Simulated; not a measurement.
# Ca2Ag2S2, r2SCAN: a self-consistent calculation at fixed positions

Program: an electronic-structure code (development build), plane waves with its own PAW datasets. The cell is a known structure type with other elements put in, at an estimated volume. It was generated, and needn't be a real material.

## Input

Lengths are in Å, energies in eV and positions fractional. Keys for the starting density, mixing and convergence are left out.

```yaml
crystal:
  lattice:
    - [4.730809, 0.0, 0.0]
    - [-2.365405, 4.097003, 0.0]
    - [0.0, 0.0, 7.752226]
  atoms:
    - { symbol: Ca, position: [0.0, 0.0, 0.247] }
    - { symbol: Ca, position: [0.0, 0.0, 0.747] }
    - { symbol: Ag, position: [0.3333, 0.6667, 0.0518] }
    - { symbol: Ag, position: [0.6666, 0.3333, 0.5518] }
    - { symbol: S, position: [0.3333, 0.6667, 0.467] }
    - { symbol: S, position: [0.6666, 0.3333, 0.967] }
kpoints:
  mp_grid: { grid: [5, 5, 3], shift: [0.0, 0.0, 0.0] }
magnetization:
  spin_polarized: false
scf:
  occupations: { method: gaussian, width: 0.2059 }
  lower_state_search: "off"
hamiltonian:
  pseudopotentials: { kind: paw }
  xc: r2scan
basis:
  ecutwfc: 500
```

## Result

- Free energy: -20666.8696 eV per cell, -3444.4783 eV per atom (its zero depends on the PAW datasets)
- Energy extrapolated to zero smearing: -20666.8280 eV per cell
- Valence electrons: 70
- k-points at the start of the run: 24
- Spin: not polarised

Electrons near each atom are the smooth valence density's integral over a sphere (radii in Å: Ca 1.40, Ag 1.40, S 1.32). The spheres may overlap, only waves up to 11 Å⁻¹ are summed, and the values aren't ionic charges.

| Atom | Electrons |
|---|---|
| Ca 1 | 8.29 |
| Ca 2 | 8.29 |
| Ag 3 | 18.01 |
| Ag 4 | 18.01 |
| S 5 | 5.17 |
| S 6 | 5.17 |

Long-wave Fourier components of the smooth valence density, as its integral over the cell times exp(-iG·r), in electrons:

| h k l | d, Å | Re | Im |
|---|---|---|---|
| 0 1 0 | 4.097 | -5.34 | 0.00 |
| 1 0 0 | 4.097 | -5.34 | -0.01 |
| 1 -1 0 | 4.097 | -5.34 | -0.01 |
| 0 0 2 | 3.876 | 17.0 | -15.4 |
| 0 1 1 | 3.622 | 9.16 | 17.5 |
| 0 1 -1 | 3.622 | -9.16 | 17.5 |
| 1 -1 1 | 3.622 | 9.16 | 17.5 |
| 1 -1 -1 | 3.622 | -9.17 | 17.5 |
| 1 0 1 | 3.622 | -9.16 | -17.5 |
| 1 0 -1 | 3.622 | 9.17 | -17.5 |
| 0 1 2 | 2.816 | -22.2 | 5.98 |
| 0 1 -2 | 2.816 | -22.2 | -5.98 |
| 1 0 2 | 2.816 | -22.2 | 5.98 |
| 1 0 -2 | 2.816 | -22.2 | -5.99 |

This state isn't known to be the ground state.
